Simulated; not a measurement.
# Cl2Re2, PBE: a self-consistent calculation at fixed positions

Program: an electronic-structure code (development build), plane waves with its own PAW datasets. The cell is a known structure type with other elements put in, then strained and with its atoms displaced. It was generated, and needn't be a real material.

## Input

Lengths are in Å, energies in eV and positions fractional. Keys for the starting density, mixing and convergence are left out.

```yaml
crystal:
  lattice:
    - [1.772633, 2.956459, 0.035097]
    - [-1.701359, 2.915308, -0.051847]
    - [0.202825, -1.982458, 8.459983]
  atoms:
    - { symbol: Cl, position: [0.371912, 0.379545, 0.09446] }
    - { symbol: Cl, position: [0.637492, 0.597346, 0.880549] }
    - { symbol: Re, position: [0.139289, 0.09343, 0.369863] }
    - { symbol: Re, position: [0.896752, 0.807888, 0.623812] }
kpoints:
  mp_grid: { grid: [6, 6, 2], shift: [0.0, 0.5, 0.5] }
magnetization:
  spin_polarized: false
scf:
  occupations: { method: fermi_dirac }
  lower_state_search: "off"
hamiltonian:
  pseudopotentials: { kind: paw }
  xc: pbe
basis:
  ecutwfc: 420
```

## Result

- Free energy: -23889.7709 eV per cell, -5972.4427 eV per atom (its zero depends on the PAW datasets)
- Energy extrapolated to zero smearing: -23889.6871 eV per cell
- Valence electrons: 44
- k-points at the start of the run: 36
- Spin: not polarised

Electrons near each atom are the smooth valence density's integral over a sphere (radii in Å: Cl 1.28, Re 1.40). The spheres may overlap, only waves up to 11 Å⁻¹ are summed, and the values aren't ionic charges.

| Atom | Electrons |
|---|---|
| Cl 1 | 6.10 |
| Cl 2 | 6.10 |
| Re 3 | 12.98 |
| Re 4 | 13.00 |

Long-wave Fourier components of the smooth valence density, as its integral over the cell times exp(-iG·r), in electrons:

| h k l | d, Å | Re | Im |
|---|---|---|---|
| 0 0 1 | 8.446 | -9.19 | 0.39 |
| 0 0 2 | 4.223 | 1.94 | 0.30 |
| 1 0 0 | 3.013 | 7.03 | -1.20 |
| 0 1 0 | 2.920 | 4.16 | 2.59 |
| 1 1 -1 | 2.918 | 8.09 | 2.28 |
| 1 0 -1 | 2.910 | -0.68 | 0.06 |
| 0 1 -1 | 2.909 | 0.41 | 0.53 |
| 1 1 0 | 2.855 | -1.09 | -0.25 |
| 0 0 3 | 2.815 | 7.96 | -0.07 |
| 1 0 1 | 2.771 | -20.7 | 1.09 |
| 1 1 -2 | 2.670 | -19.3 | -1.58 |
| 0 1 1 | 2.631 | -18.5 | -5.29 |
| 0 1 -2 | 2.608 | -8.01 | -3.14 |
| 1 0 -2 | 2.547 | -6.19 | 0.84 |

This state isn't known to be the ground state.
